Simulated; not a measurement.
# O6Li2I2, PBE: a self-consistent calculation at fixed positions

Program: an electronic-structure code (development build), plane waves with its own PAW datasets. The cell is strained, with displaced atoms. It was generated, and needn't be a real material.

## Input

Lengths are in Å, energies in eV and positions fractional. Keys for the starting density, mixing and convergence are left out.

```yaml
crystal:
  lattice:
    - [5.670711, -0.012709, 0.013366]
    - [-2.846362, 4.576096, 0.001558]
    - [0.012615, 0.008981, 5.042182]
  atoms:
    - { symbol: O, position: [0.334045, 0.101455, 0.922686] }
    - { symbol: O, position: [0.241296, 0.351611, 0.411641] }
    - { symbol: O, position: [0.925783, 0.251129, 0.889023] }
    - { symbol: O, position: [0.634445, 0.888393, 0.455383] }
    - { symbol: O, position: [0.788358, 0.677115, 0.896226] }
    - { symbol: O, position: [0.123722, 0.766517, 0.411282] }
    - { symbol: Li, position: [0.015336, 0.995571, 0.681281] }
    - { symbol: Li, position: [0.976555, 0.982997, 0.193124] }
    - { symbol: I, position: [0.326809, 0.647056, 0.242562] }
    - { symbol: I, position: [0.706373, 0.357203, 0.746217] }
kpoints:
  mp_grid: { grid: [4, 4, 4], shift: [0.5, 0.0, 0.0] }
magnetization:
  spin_polarized: false
scf:
  occupations: { method: fermi_dirac }
  lower_state_search: "off"
hamiltonian:
  pseudopotentials: { kind: paw }
  xc: pbe
basis:
  ecutwfc: 420
```

## Result

- Free energy: -18832.1614 eV per cell, -1883.2161 eV per atom (its zero depends on the PAW datasets)
- Energy extrapolated to zero smearing: -18832.1614 eV per cell
- Valence electrons: 76
- k-points at the start of the run: 32
- Spin: not polarised

Electrons near each atom are the smooth valence density's integral over a sphere (radii in Å: O 0.95, Li 1.40, I 1.40). The spheres may overlap, only waves up to 11 Å⁻¹ are summed, and the values aren't ionic charges.

| Atom | Electrons |
|---|---|
| O 1 | 5.60 |
| O 2 | 5.98 |
| O 3 | 5.78 |
| O 4 | 5.71 |
| O 5 | 5.89 |
| O 6 | 5.78 |
| Li 7 | 3.74 |
| Li 8 | 3.21 |
| I 9 | 16.55 |
| I 10 | 16.12 |

Long-wave Fourier components of the smooth valence density, as the integral over the cell of the density times exp(-iG·r), in electrons:

| h k l | d, Å | Re | Im |
|---|---|---|---|
| 0 0 1 | 5.042 | -1.08 | 2.07 |
| 1 -1 0 | 4.829 | -5.74 | 1.57 |
| 1 0 0 | 4.808 | -1.16 | -1.10 |
| 0 1 0 | 4.570 | -7.75 | 1.28 |
| 1 -1 1 | 3.491 | 22.6 | -7.73 |
| 1 0 1 | 3.490 | -23.8 | 7.94 |
| 1 -1 -1 | 3.483 | -20.4 | -5.67 |
| 1 0 -1 | 3.469 | 27.1 | 1.27 |
| 0 1 1 | 3.392 | 20.2 | -5.38 |
| 0 1 -1 | 3.380 | -20.4 | -6.23 |
| 2 -1 0 | 2.835 | 13.3 | -3.46 |
| 1 -2 0 | 2.689 | 11.6 | -1.94 |
| 1 1 0 | 2.679 | 10.1 | -2.40 |
| 0 0 2 | 2.521 | -8.55 | 16.4 |

This state isn't known to be the ground state.
